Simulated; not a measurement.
# HgAl2Se4, a composed functional: a self-consistent calculation at fixed positions

Program: an electronic-structure code (development build), plane waves with its own PAW datasets. The cell is a known structure type with other elements put in, at an estimated volume. It was generated, and needn't be a real material.

## Input

Lengths are in Å, energies in eV and positions fractional. Keys for the starting density, mixing and convergence are left out.

```yaml
crystal:
  lattice:
    - [0.0, 5.678108, 0.0]
    - [5.678108, 0.0, 0.0]
    - [2.839054, 2.839054, -5.623421]
  atoms:
    - { symbol: Hg, position: [0.0, 0.0, 0.0] }
    - { symbol: Al, position: [0.75, 0.25, 0.5] }
    - { symbol: Se, position: [0.38, 0.39, 0.74] }
    - { symbol: Se, position: [0.61, 0.12, 0.26] }
    - { symbol: Se, position: [0.88, 0.87, 0.74] }
    - { symbol: Se, position: [0.13, 0.62, 0.26] }
    - { symbol: Al, position: [0.5, 0.5, 0.0] }
kpoints:
  mp_grid: { grid: [4, 4, 3], shift: [0.5, 0.5, 0.0] }
magnetization:
  spin_polarized: false
scf:
  occupations: { method: fermi_dirac }
  lower_state_search: "off"
hamiltonian:
  pseudopotentials: { kind: paw }
  xc: { exchange: { b88: 0.27, rpbe: 0.73 }, correlation: pbe }
basis:
  ecutwfc: 420
```

## Result

- Free energy: -36826.4376 eV per cell, -5260.9197 eV per atom (its zero depends on the PAW datasets)
- Energy extrapolated to zero smearing: -36826.4376 eV per cell
- Valence electrons: 90
- k-points at the start of the run: 24
- Spin: not polarised

Electrons near each atom are the smooth valence density's integral over a sphere (radii in Å: Hg 1.40, Al 1.40, Se 1.40). The spheres may overlap, only waves up to 11 Å⁻¹ are summed, and the values aren't ionic charges.

| Atom | Electrons |
|---|---|
| Hg 1 | 18.80 |
| Al 2 | 2.13 |
| Se 3 | 15.11 |
| Se 4 | 15.11 |
| Se 5 | 15.11 |
| Se 6 | 15.11 |
| Al 7 | 2.14 |

Long-wave Fourier components of the smooth valence density, as its integral over the cell times exp(-iG·r), in electrons:

| h k l | d, Å | Re | Im |
|---|---|---|---|
| 0 0 1 | 5.623 | 13.6 | 0.00 |
| 0 1 0 | 5.069 | 13.9 | -0.26 |
| 0 1 1 | 5.069 | 13.9 | 0.26 |
| 1 0 0 | 5.069 | 13.9 | 0.26 |
| 1 0 1 | 5.069 | 13.9 | -0.26 |
| 1 1 1 | 4.015 | 15.0 | 0.00 |
| 1 -1 0 | 4.015 | 15.0 | 0.00 |
| 1 1 0 | 3.268 | 14.6 | 45.9 |
| 1 1 2 | 3.268 | 14.6 | -45.9 |
| 1 -1 1 | 3.268 | 14.6 | 45.9 |
| 1 -1 -1 | 3.268 | 14.6 | -45.9 |
| 0 1 2 | 3.129 | 13.5 | -1.26 |
| 0 1 -1 | 3.129 | 13.5 | 1.26 |
| 1 0 2 | 3.129 | 13.5 | 1.26 |

This state isn't known to be the ground state.
